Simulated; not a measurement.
# CsF6IrRb2, HSE06: a self-consistent calculation at fixed positions

Program: an electronic-structure code (development build), plane waves with its own PAW datasets. The cell is a known structure type with other elements put in, at an estimated volume. It was generated, and needn't be a real material.

## Input

Lengths are in Å, energies in eV and positions fractional. Keys for the starting density, mixing and convergence are left out.

```yaml
crystal:
  lattice:
    - [0.0, 4.487983, 4.487983]
    - [4.487983, 0.0, 4.487983]
    - [4.487983, 4.487983, 0.0]
  atoms:
    - { symbol: Cs, position: [0.5, 0.5, 0.5] }
    - { symbol: F, position: [0.776, 0.224, 0.224] }
    - { symbol: F, position: [0.224, 0.776, 0.224] }
    - { symbol: F, position: [0.224, 0.776, 0.776] }
    - { symbol: F, position: [0.776, 0.224, 0.776] }
    - { symbol: F, position: [0.224, 0.224, 0.776] }
    - { symbol: F, position: [0.776, 0.776, 0.224] }
    - { symbol: Ir, position: [0.0, 0.0, 0.0] }
    - { symbol: Rb, position: [0.25, 0.25, 0.25] }
    - { symbol: Rb, position: [0.75, 0.75, 0.75] }
kpoints:
  mp_grid: { grid: [2, 2, 2], shift: [0, 0, 0] }
magnetization:
  spin_polarized: false
scf:
  occupations: { method: fermi_dirac }
hamiltonian:
  pseudopotentials: { kind: paw }
  xc: hse06
basis:
  ecutwfc: 420
```

## Result

The hybrid ran on the mesh above. Its free energy and density were then corrected to a 4×4×4 mesh, by adding the change that a PBE run showed between the two meshes.

- Free energy: -29006.1713 eV per cell, -2900.6171 eV per atom (its zero depends on the PAW datasets)
- Valence electrons: 86
- k-points at the start of the run: 3
- Spin: not polarised

Electrons near each atom are the smooth valence density's integral over a sphere (radii in Å: Cs 1.40, F 0.96, Ir 1.40, Rb 1.40). The spheres may overlap, only waves up to 11 Å⁻¹ are summed, and the values aren't ionic charges.

| Atom | Electrons |
|---|---|
| Cs 1 | 6.90 |
| F 2 | 6.77 |
| F 3 | 6.77 |
| F 4 | 6.77 |
| F 5 | 6.77 |
| F 6 | 6.77 |
| F 7 | 6.77 |
| Ir 8 | 16.24 |
| Rb 9 | 7.44 |
| Rb 10 | 7.44 |

Long-wave Fourier components of the smooth valence density, as its integral over the cell times exp(-iG·r), in electrons:

| h k l | d, Å | Re | Im |
|---|---|---|---|
| 0 0 1 | 5.182 | 14.1 | 0.00 |
| 0 1 0 | 5.182 | 14.1 | 0.00 |
| 1 0 0 | 5.182 | 14.1 | 0.00 |
| 1 1 1 | 5.182 | 14.1 | 0.00 |
| 0 1 1 | 4.488 | 19.7 | 0.00 |
| 1 0 1 | 4.488 | 19.7 | 0.00 |
| 1 1 0 | 4.488 | 19.7 | 0.00 |
| 0 1 -1 | 3.174 | 12.5 | 0.00 |
| 1 0 -1 | 3.174 | 12.5 | 0.00 |
| 1 1 2 | 3.174 | 12.5 | 0.00 |
| 1 -1 0 | 3.174 | 12.5 | 0.00 |
| 1 2 1 | 3.174 | 12.5 | 0.00 |
| 2 1 1 | 3.174 | 12.5 | 0.00 |
| 0 1 2 | 2.706 | 4.94 | 0.00 |

This state isn't known to be the ground state.
